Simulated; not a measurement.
# Cs2Sm2Mn2Se6, r2SCAN: a self-consistent calculation at fixed positions

Program: an electronic-structure code (development build), plane waves with its own PAW datasets. The cell is strained, with displaced atoms. It was generated, and needn't be a real material.

## Input

Lengths are in Å, energies in eV and positions fractional. Keys for the starting density, mixing and convergence are left out.

```yaml
crystal:
  lattice:
    - [4.498709, 0.10295, -0.022207]
    - [2.059546, -7.905598, -0.031945]
    - [0.058482, -0.029768, -11.459095]
  atoms:
    - { symbol: Cs, position: [0.730992, 0.520226, 0.750022] }
    - { symbol: Cs, position: [0.236557, 0.492019, 0.250387] }
    - { symbol: Sm, position: [0.006861, 0.006129, 0.011019] }
    - { symbol: Sm, position: [0.973501, 0.002689, 0.499918] }
    - { symbol: Mn, position: [0.470601, 0.079585, 0.754706] }
    - { symbol: Mn, position: [0.553456, 0.922293, 0.253137] }
    - { symbol: Se, position: [0.360906, 0.249372, 0.941936] }
    - { symbol: Se, position: [0.610864, 0.770222, 0.440854] }
    - { symbol: Se, position: [0.587468, 0.767018, 0.057228] }
    - { symbol: Se, position: [0.378519, 0.243205, 0.55855] }
    - { symbol: Se, position: [0.043925, 0.894228, 0.750747] }
    - { symbol: Se, position: [0.945502, 0.110701, 0.249668] }
kpoints:
  mp_grid: { grid: [4, 3, 2], shift: [0.0, 0.5, 0.0] }
magnetization:
  spin_polarized: false
scf:
  occupations: { method: fermi_dirac }
  lower_state_search: standard
hamiltonian:
  pseudopotentials: { kind: paw }
  xc: r2scan
basis:
  ecutwfc: 500
```

## Result

- Free energy: -68566.9246 eV per cell, -5713.9104 eV per atom (its zero depends on the PAW datasets)
- Energy extrapolated to zero smearing: -68566.6729 eV per cell
- Valence electrons: 176
- k-points at the start of the run: 14
- Spin: not polarised

Electrons near each atom are the smooth valence density's integral over a sphere (radii in Å: Cs 1.40, Sm 1.40, Mn 1.40, Se 1.40). The spheres may overlap, only waves up to 11 Å⁻¹ are summed, and the values aren't ionic charges.

| Atom | Electrons |
|---|---|
| Cs 1 | 6.68 |
| Cs 2 | 6.68 |
| Sm 3 | 13.60 |
| Sm 4 | 13.60 |
| Mn 5 | 14.03 |
| Mn 6 | 14.10 |
| Se 7 | 15.03 |
| Se 8 | 15.07 |
| Se 9 | 15.04 |
| Se 10 | 15.01 |
| Se 11 | 15.02 |
| Se 12 | 15.06 |

Long-wave Fourier components of the smooth valence density, as its integral over the cell times exp(-iG·r), in electrons:

| h k l | d, Å | Re | Im |
|---|---|---|---|
| 0 0 1 | 11.459 | 0.29 | -1.02 |
| 0 1 0 | 7.951 | 66.1 | -0.94 |
| 0 1 1 | 6.549 | 13.6 | -2.20 |
| 0 1 -1 | 6.515 | -14.9 | 1.20 |
| 0 0 2 | 5.729 | 0.71 | -0.18 |
| 0 1 2 | 4.660 | -6.29 | -1.39 |
| 0 1 -2 | 4.636 | -5.68 | -0.07 |
| 1 0 0 | 4.379 | -15.7 | 0.12 |
| 1 1 0 | 4.273 | -14.9 | 1.25 |
| 1 0 1 | 4.102 | 16.6 | -5.55 |
| 1 0 -1 | 4.079 | -16.6 | -4.01 |
| 1 1 1 | 4.019 | -17.4 | -4.94 |
| 1 1 -1 | 3.989 | 19.2 | -3.84 |
| 0 2 0 | 3.975 | -1.18 | 2.51 |

This state isn't known to be the ground state.
